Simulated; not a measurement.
# Mg4Ti2, a composed functional: a self-consistent calculation at fixed positions

Program: an electronic-structure code (development build), plane waves with its own PAW datasets. The cell is a known structure type with other elements put in, at an estimated volume. It was generated, and needn't be a real material.

## Input

Lengths are in Å, energies in eV and positions fractional. Keys for the starting density, mixing and convergence are left out.

```yaml
crystal:
  lattice:
    - [0.0, 4.223795, 0.0]
    - [3.315188, -2.111898, 3.589407]
    - [3.315188, 2.111898, -3.589407]
  atoms:
    - { symbol: Mg, position: [0.337, 0.277, 0.103] }
    - { symbol: Mg, position: [0.337, 0.897, 0.723] }
    - { symbol: Mg, position: [0.663, 0.103, 0.277] }
    - { symbol: Mg, position: [0.663, 0.723, 0.897] }
    - { symbol: Ti, position: [0.953, 0.703, 0.297] }
    - { symbol: Ti, position: [0.047, 0.297, 0.703] }
kpoints:
  mp_grid: { grid: [3, 2, 2], shift: [0, 0, 0] }
magnetization:
  spin_polarized: false
scf:
  occupations: { method: fermi_dirac }
hamiltonian:
  pseudopotentials: { kind: paw }
  xc: { preset: r2scan0, exx: 0.34 }
basis:
  ecutwfc: 500
```

## Result

The hybrid ran on the mesh above. Its free energy and density were then corrected to a 5×4×4 mesh, by adding the change that an r2SCAN run showed between the two meshes.

- Free energy: -12704.5103 eV per cell, -2117.4184 eV per atom (its zero depends on the PAW datasets)
- Valence electrons: 64
- k-points at the start of the run: 6
- Spin: not polarised

Electrons near each atom are the smooth valence density's integral over a sphere (radii in Å: Mg 1.40, Ti 1.40). The spheres may overlap, only waves up to 11 Å⁻¹ are summed, and the values aren't ionic charges.

| Atom | Electrons |
|---|---|
| Mg 1 | 9.43 |
| Mg 2 | 9.43 |
| Mg 3 | 9.43 |
| Mg 4 | 9.43 |
| Ti 5 | 10.57 |
| Ti 6 | 10.57 |

Long-wave Fourier components of the smooth valence density, as its integral over the cell times exp(-iG·r), in electrons:

| h k l | d, Å | Re | Im |
|---|---|---|---|
| 0 0 1 | 4.871 | 5.14 | 0.00 |
| 0 1 0 | 4.871 | 5.14 | 0.00 |
| 1 -1 1 | 3.640 | 0.26 | 0.00 |
| 1 0 0 | 3.640 | -0.21 | 0.00 |
| 0 1 -1 | 3.589 | 0.49 | 0.00 |
| 0 1 1 | 3.315 | -6.40 | 0.00 |
| 1 -2 1 | 2.529 | 15.2 | 0.00 |
| 1 -1 2 | 2.529 | 15.2 | 0.00 |
| 1 0 -1 | 2.529 | -15.3 | 0.00 |
| 1 1 0 | 2.529 | -15.3 | 0.00 |
| 1 0 2 | 2.451 | -20.8 | 0.00 |
| 1 1 1 | 2.451 | 21.0 | 0.00 |
| 1 -2 0 | 2.451 | -20.8 | 0.00 |
| 1 -1 -1 | 2.451 | 21.0 | 0.00 |

A later search on this cell and these settings reached a state 11 meV per atom lower, so the state above isn't the ground state.
